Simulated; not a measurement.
# TiRb2Cl6, PBE: a self-consistent calculation at fixed positions

Program: an electronic-structure code (development build), plane waves with its own PAW datasets. The cell is strained, with displaced atoms. It was generated, and needn't be a real material.

## Input

Lengths are in Å, energies in eV and positions fractional. Keys for the starting density, mixing and convergence are left out.

```yaml
crystal:
  lattice:
    - [0.000872, 4.807643, 4.813922]
    - [4.80909, 0.000688, 4.814106]
    - [4.807871, 4.806608, 0.001907]
  atoms:
    - { symbol: Ti, position: [0.995659, 0.00776, 0.003791] }
    - { symbol: Rb, position: [0.256432, 0.240636, 0.255049] }
    - { symbol: Rb, position: [0.74533, 0.758139, 0.752998] }
    - { symbol: Cl, position: [0.765516, 0.222448, 0.241426] }
    - { symbol: Cl, position: [0.227628, 0.774094, 0.242098] }
    - { symbol: Cl, position: [0.245552, 0.758768, 0.765917] }
    - { symbol: Cl, position: [0.756979, 0.2371, 0.772833] }
    - { symbol: Cl, position: [0.235254, 0.246258, 0.749367] }
    - { symbol: Cl, position: [0.779293, 0.759031, 0.22822] }
kpoints:
  mp_grid: { grid: [3, 3, 3], shift: [0.0, 0.0, 0.0] }
magnetization:
  spin_polarized: false
scf:
  occupations: { method: fermi_dirac }
  lower_state_search: "off"
hamiltonian:
  pseudopotentials: { kind: paw }
  xc: pbe
basis:
  ecutwfc: 420
```

## Result

- Free energy: -15526.9856 eV per cell, -1725.2206 eV per atom (its zero depends on the PAW datasets)
- Energy extrapolated to zero smearing: -15526.9856 eV per cell
- Valence electrons: 72
- k-points at the start of the run: 14
- Spin: not polarised

Electrons near each atom are the smooth valence density's integral over a sphere (radii in Å: Ti 1.40, Rb 1.40, Cl 1.28). The spheres may overlap, only waves up to 11 Å⁻¹ are summed, and the values aren't ionic charges.

| Atom | Electrons |
|---|---|
| Ti 1 | 11.52 |
| Rb 2 | 7.46 |
| Rb 3 | 7.46 |
| Cl 4 | 6.32 |
| Cl 5 | 6.29 |
| Cl 6 | 6.27 |
| Cl 7 | 6.29 |
| Cl 8 | 6.27 |
| Cl 9 | 6.30 |

Long-wave Fourier components of the smooth valence density, as its integral over the cell times exp(-iG·r), in electrons:

| h k l | d, Å | Re | Im |
|---|---|---|---|
| 1 1 1 | 5.555 | 13.3 | -0.42 |
| 0 1 0 | 5.554 | 13.8 | -0.41 |
| 1 0 0 | 5.553 | 12.8 | 0.16 |
| 0 0 1 | 5.552 | 12.6 | -0.20 |
| 1 1 0 | 4.813 | 7.71 | 0.89 |
| 0 1 1 | 4.808 | 7.69 | -1.11 |
| 1 0 1 | 4.807 | 7.70 | 0.05 |
| 1 2 1 | 3.402 | 9.47 | -1.95 |
| 2 1 1 | 3.402 | 9.55 | -0.55 |
| 1 0 -1 | 3.401 | 9.45 | 2.42 |
| 0 1 -1 | 3.401 | 9.40 | 1.38 |
| 1 -1 0 | 3.400 | 9.47 | 0.37 |
| 1 1 2 | 3.399 | 9.46 | 0.42 |
| 2 2 1 | 2.902 | 6.81 | -0.35 |

This state isn't known to be the ground state.
